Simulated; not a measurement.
# Si3La2, r2SCAN: a self-consistent calculation at fixed positions

Program: an electronic-structure code (development build), plane waves with its own PAW datasets. The cell is a crystal's, with a point defect. It was generated, and needn't be a real material.

## Input

Lengths are in Å, energies in eV and positions fractional. Keys for the starting density, mixing and convergence are left out.

```yaml
crystal:
  lattice:
    - [-0.138518, 4.460308, -0.145353]
    - [4.304827, -0.138518, -0.031356]
    - [2.133511, 2.394322, -6.979643]
  atoms:
    - { symbol: Si, position: [0.411363, 0.421177, 0.164549] }
    - { symbol: Si, position: [0.160776, 0.673053, 0.659108] }
    - { symbol: Si, position: [0.321697, 0.829999, 0.339135] }
    - { symbol: La, position: [0.00604, 0.004411, 0.996846] }
    - { symbol: La, position: [0.756259, 0.24186, 0.505006] }
kpoints:
  mp_grid: { grid: [4, 5, 3], shift: [0.5, 0.0, 0.0] }
magnetization:
  spin_polarized: false
scf:
  occupations: { method: fermi_dirac }
  lower_state_search: "off"
hamiltonian:
  pseudopotentials: { kind: paw }
  xc: r2scan
basis:
  ecutwfc: 500
```

## Result

- Free energy: -14449.5919 eV per cell, -2889.9184 eV per atom (its zero depends on the PAW datasets)
- Energy extrapolated to zero smearing: -14449.5451 eV per cell
- Valence electrons: 34
- k-points at the start of the run: 30
- Spin: not polarised

Electrons near each atom are the smooth valence density's integral over a sphere (radii in Å: Si 1.40, La 1.40). The spheres may overlap, only waves up to 11 Å⁻¹ are summed, and the values aren't ionic charges.

| Atom | Electrons |
|---|---|
| Si 1 | 3.30 |
| Si 2 | 3.40 |
| Si 3 | 3.55 |
| La 4 | 8.15 |
| La 5 | 8.18 |

Long-wave Fourier components of the smooth valence density, as its integral over the cell times exp(-iG·r), in electrons:

| h k l | d, Å | Re | Im |
|---|---|---|---|
| 0 0 1 | 6.879 | -1.83 | -2.29 |
| 1 0 1 | 4.316 | 3.81 | -1.52 |
| 1 0 0 | 4.150 | 4.93 | 1.08 |
| 0 1 1 | 4.123 | 3.97 | 3.41 |
| 0 1 0 | 4.082 | 4.36 | -3.47 |
| 0 0 2 | 3.440 | 7.71 | -1.61 |
| 1 0 2 | 3.305 | 4.89 | 5.83 |
| 1 -1 0 | 3.194 | -1.18 | 0.30 |
| 0 1 2 | 3.164 | 4.27 | -2.96 |
| 0 1 -1 | 3.109 | 3.76 | 2.72 |
| 1 0 -1 | 3.090 | 4.00 | -5.38 |
| 1 1 1 | 2.996 | -0.90 | -0.16 |
| 1 -1 1 | 2.936 | 9.36 | -1.09 |
| 1 -1 -1 | 2.859 | 8.71 | 0.47 |

This state isn't known to be the ground state.
